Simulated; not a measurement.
# Br4Cl2Cd2Bi2, PBE: a self-consistent calculation at fixed positions

Program: an electronic-structure code (development build), plane waves with its own PAW datasets. The cell is a known structure type with other elements put in, then strained and with its atoms displaced. It was generated, and needn't be a real material.

## Input

Lengths are in Å, energies in eV and positions fractional. Keys for the starting density, mixing and convergence are left out.

```yaml
crystal:
  lattice:
    - [8.7107, 0.02263, -0.124546]
    - [0.012347, 4.816695, -0.01611]
    - [-1.487734, -0.026716, 6.962504]
  atoms:
    - { symbol: Br, position: [0.86483, 0.260504, 0.512687] }
    - { symbol: Br, position: [0.155713, 0.771371, 0.472961] }
    - { symbol: Br, position: [0.417677, 0.239826, 0.612893] }
    - { symbol: Br, position: [0.547152, 0.757383, 0.507948] }
    - { symbol: Cl, position: [0.799699, 0.77225, 0.010165] }
    - { symbol: Cl, position: [0.18424, 0.256646, 0.969] }
    - { symbol: Cd, position: [0.937666, 0.790483, 0.679059] }
    - { symbol: Cd, position: [0.117172, 0.252619, 0.387939] }
    - { symbol: Bi, position: [0.615749, 0.309699, 0.331689] }
    - { symbol: Bi, position: [0.388393, 0.752846, 0.708036] }
kpoints:
  mp_grid: { grid: [2, 4, 3], shift: [0.5, 0.0, 0.0] }
magnetization:
  spin_polarized: false
scf:
  occupations: { method: fermi_dirac }
  lower_state_search: "off"
hamiltonian:
  pseudopotentials: { kind: paw }
  xc: pbe
basis:
  ecutwfc: 420
```

## Result

- Free energy: -54585.3600 eV per cell, -5458.5360 eV per atom (its zero depends on the PAW datasets)
- Energy extrapolated to zero smearing: -54585.2767 eV per cell
- Valence electrons: 112
- k-points at the start of the run: 12
- Spin: not polarised

Electrons near each atom are the smooth valence density's integral over a sphere (radii in Å: Br 1.40, Cl 1.28, Cd 1.40, Bi 1.40). The spheres may overlap, only waves up to 11 Å⁻¹ are summed, and the values aren't ionic charges.

| Atom | Electrons |
|---|---|
| Br 1 | 6.47 |
| Br 2 | 6.55 |
| Br 3 | 6.49 |
| Br 4 | 6.64 |
| Cl 5 | 6.11 |
| Cl 6 | 6.11 |
| Cd 7 | 18.73 |
| Cd 8 | 18.93 |
| Bi 9 | 13.06 |
| Bi 10 | 13.38 |

Long-wave Fourier components of the smooth valence density, as its integral over the cell times exp(-iG·r), in electrons:

| h k l | d, Å | Re | Im |
|---|---|---|---|
| 1 0 0 | 8.492 | 11.7 | -6.60 |
| 0 0 1 | 6.940 | -40.8 | 10.2 |
| 1 0 -1 | 6.079 | -6.65 | 3.38 |
| 1 0 1 | 4.869 | -1.44 | 7.26 |
| 0 1 0 | 4.817 | 1.40 | 0.05 |
| 2 0 0 | 4.246 | 12.0 | -3.91 |
| 1 1 0 | 4.196 | -3.45 | -0.40 |
| 1 -1 0 | 4.183 | 15.5 | -1.39 |
| 2 0 -1 | 4.046 | 23.7 | -2.98 |
| 0 1 -1 | 3.969 | 36.7 | -0.58 |
| 0 1 1 | 3.945 | -36.6 | 13.5 |
| 1 1 -1 | 3.791 | 2.36 | 3.56 |
| 1 -1 -1 | 3.760 | -0.67 | -1.15 |
| 1 0 -2 | 3.497 | -1.71 | -4.28 |

This state isn't known to be the ground state.
